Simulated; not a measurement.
# La2Sn2Cd2, RPBE with spin-orbit coupling: a self-consistent calculation at fixed positions

Program: an electronic-structure code (development build), plane waves with its own PAW datasets. The cell is a known structure type with other elements put in, at an estimated volume, with no exact symmetry. It was generated, and needn't be a real material.

## Input

Lengths are in Å, energies in eV and positions fractional. Keys for the starting density, mixing and convergence are left out.

```yaml
crystal:
  lattice:
    - [-0.00389109, 4.57471736, 0.00472531]
    - [4.57673043, -0.00389109, -0.002458]
    - [2.2906226, 2.27733352, -7.82072549]
  atoms:
    - { symbol: La, position: [0.95395, 0.919975, 0.042175] }
    - { symbol: La, position: [0.744909, 0.281334, 0.478579] }
    - { symbol: Sn, position: [0.418386, 0.348535, 0.205431] }
    - { symbol: Sn, position: [0.146946, 0.672499, 0.676351] }
    - { symbol: Cd, position: [0.571548, 0.645642, 0.86227] }
    - { symbol: Cd, position: [0.332373, 0.789094, 0.339684] }
kpoints:
  mp_grid: { grid: [4, 4, 3], shift: [0.0, 0.5, 0.5] }
magnetization:
  noncollinear: true
  spin_orbit: true
scf:
  occupations: { method: fermi_dirac }
hamiltonian:
  pseudopotentials: { kind: paw_fr }
  xc: rpbe
basis:
  ecutwfc: 420
```

## Result

- Free energy: -41132.1147 eV per cell, -6855.3525 eV per atom (its zero depends on the PAW datasets)
- Energy extrapolated to zero smearing: -41132.0535 eV per cell
- Valence electrons: 90
- k-points at the start of the run: 24
- Spin: spinor wavefunctions, with every site's spin moment under 0.01 μB

Electrons near each atom are the smooth valence density's integral over a sphere (radii in Å: La 1.40, Sn 1.40, Cd 1.40). The spheres may overlap, only waves up to 11 Å⁻¹ are summed, and the values aren't ionic charges.

| Atom | Electrons |
|---|---|
| La 1 | 8.21 |
| La 2 | 8.22 |
| Sn 3 | 12.62 |
| Sn 4 | 12.39 |
| Cd 5 | 18.93 |
| Cd 6 | 19.17 |

Long-wave Fourier components of the smooth valence density, as its integral over the cell times exp(-iG·r), in electrons:

| h k l | d, Å | Re | Im |
|---|---|---|---|
| 0 0 1 | 7.822 | -0.28 | -6.08 |
| 0 1 1 | 4.394 | -14.5 | -8.00 |
| 1 0 0 | 4.393 | -19.6 | -12.3 |
| 0 1 0 | 4.391 | -12.7 | 26.3 |
| 1 0 1 | 4.388 | -17.8 | 18.5 |
| 0 0 2 | 3.911 | -13.2 | 14.9 |
| 1 0 -1 | 3.442 | 7.58 | 1.99 |
| 0 1 2 | 3.442 | -9.65 | -10.8 |
| 0 1 -1 | 3.438 | 9.05 | 10.8 |
| 1 0 2 | 3.435 | 8.84 | -3.65 |
| 1 -1 0 | 3.238 | -1.65 | 3.09 |
| 1 1 1 | 3.233 | -2.04 | -6.54 |
| 1 -1 -1 | 2.994 | 31.9 | -3.61 |
| 1 -1 1 | 2.990 | 23.7 | 6.96 |

This state isn't known to be the ground state.
